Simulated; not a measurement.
# Co4Cr8S15Se, a composed functional: a self-consistent calculation at fixed positions

Program: an electronic-structure code (development build), plane waves with its own PAW datasets. The cell is a crystal's, with a point defect. It was generated, and needn't be a real material. It carries a charge of +1 e.

## Input

Lengths are in Å, energies in eV and positions fractional. Keys for the starting density, mixing and convergence are left out.

```yaml
crystal:
  lattice:
    - [-5.063, -0.020994, 4.971299]
    - [5.085089, 0.019423, 4.993388]
    - [0.040417, 9.947701, -0.001571]
  atoms:
    - { symbol: Co, position: [0.010804, 0.281276, 0.126871] }
    - { symbol: Co, position: [0.476386, 0.771866, 0.634766] }
    - { symbol: Co, position: [0.0158, 0.754613, 0.865699] }
    - { symbol: Co, position: [0.488212, 0.235786, 0.379633] }
    - { symbol: Cr, position: [0.026508, 0.025253, 0.506638] }
    - { symbol: Cr, position: [0.499328, 0.481439, 0.998006] }
    - { symbol: Cr, position: [0.240062, 0.251404, 0.739941] }
    - { symbol: Cr, position: [0.703431, 0.73313, 0.239469] }
    - { symbol: Cr, position: [0.261, 0.772358, 0.250489] }
    - { symbol: Cr, position: [0.735972, 0.233604, 0.742059] }
    - { symbol: Cr, position: [0.006634, 0.497997, 0.481916] }
    - { symbol: Cr, position: [0.500963, 0.009463, 0.021533] }
    - { symbol: S, position: [0.981896, 0.487463, 0.24788] }
    - { symbol: Se, position: [0.493551, 0.003112, 0.760196] }
    - { symbol: S, position: [0.285952, 0.741726, 0.006578] }
    - { symbol: S, position: [0.760005, 0.252762, 0.513909] }
    - { symbol: S, position: [0.24691, 0.236493, 0.007432] }
    - { symbol: S, position: [0.759025, 0.766773, 0.498785] }
    - { symbol: S, position: [0.992336, 0.037981, 0.749493] }
    - { symbol: S, position: [0.535059, 0.528553, 0.231549] }
    - { symbol: S, position: [0.236806, 0.764359, 0.481733] }
    - { symbol: S, position: [0.748137, 0.228053, 0.003643] }
    - { symbol: S, position: [0.99714, 0.468132, 0.731055] }
    - { symbol: S, position: [0.450738, 0.968181, 0.241089] }
    - { symbol: S, position: [0.015896, 0.977758, 0.280565] }
    - { symbol: S, position: [0.520335, 0.476862, 0.729459] }
    - { symbol: S, position: [0.230325, 0.248323, 0.526588] }
    - { symbol: S, position: [0.744236, 0.779658, 0.018937] }
kpoints:
  mp_grid: { grid: [3, 3, 2], shift: [0.0, 0.5, 0.5] }
magnetization:
  spin_polarized: false
scf:
  occupations: { method: fermi_dirac }
  lower_state_search: "off"
hamiltonian:
  pseudopotentials: { kind: paw }
  xc:
    exchange: { pbe: { weight: 1.0, kappa: 0.562, mu: 0.2036 } }
    correlation: lyp
total_charge: 1
basis:
  ecutwfc: 420
```

## Result

- Free energy: -66364.1044 eV per cell, -2370.1466 eV per atom (its zero depends on the PAW datasets)
- Energy extrapolated to zero smearing: -66363.3722 eV per cell
- Valence electrons: 285
- k-points at the start of the run: 9
- Spin: not polarised

Electrons near each atom are the smooth valence density's integral over a sphere (radii in Å: Co 1.39, Cr 1.40, S 1.32, Se 1.40). The spheres may overlap, only waves up to 11 Å⁻¹ are summed, and the values aren't ionic charges.

| Atom | Electrons |
|---|---|
| Co 1 | 17.22 |
| Co 2 | 16.87 |
| Co 3 | 16.32 |
| Co 4 | 16.36 |
| Cr 5 | 13.61 |
| Cr 6 | 13.14 |
| Cr 7 | 13.64 |
| Cr 8 | 13.95 |
| Cr 9 | 13.96 |
| Cr 10 | 13.60 |
| Cr 11 | 13.25 |
| Cr 12 | 13.56 |
| S 13 | 5.65 |
| Se 14 | 15.40 |
| S 15 | 5.35 |
| S 16 | 5.37 |
| S 17 | 5.43 |
| S 18 | 5.18 |
| S 19 | 5.46 |
| S 20 | 5.83 |
| S 21 | 5.43 |
| S 22 | 5.35 |
| S 23 | 5.34 |
| S 24 | 5.85 |
| S 25 | 5.33 |
| S 26 | 5.30 |
| S 27 | 5.67 |
| S 28 | 5.34 |

Long-wave Fourier components of the smooth valence density, as the integral over the cell of the density times exp(-iG·r), in electrons:

| h k l | d, Å | Re | Im |
|---|---|---|---|
| 0 0 1 | 9.947 | -1.49 | 8.24 |
| 0 1 0 | 7.126 | 14.9 | -5.42 |
| 1 0 0 | 7.094 | -13.8 | -9.14 |
| 0 1 1 | 5.808 | 8.99 | 16.2 |
| 1 0 -1 | 5.792 | -12.2 | 9.30 |
| 0 1 -1 | 5.778 | -14.5 | -10.4 |
| 1 0 1 | 5.760 | -11.6 | -1.13 |
| 1 -1 0 | 5.074 | -17.2 | 1.14 |
| 1 1 0 | 4.982 | -13.4 | -13.3 |
| 0 0 2 | 4.974 | -12.5 | -9.04 |
| 1 -1 -1 | 4.535 | 0.74 | 9.29 |
| 1 -1 1 | 4.505 | -0.71 | -5.73 |
| 1 1 -1 | 4.455 | 8.95 | 5.22 |
| 1 1 1 | 4.454 | -11.8 | 2.94 |

This state isn't known to be the ground state. Spin polarisation was switched off, and a magnetic state may lie much lower.
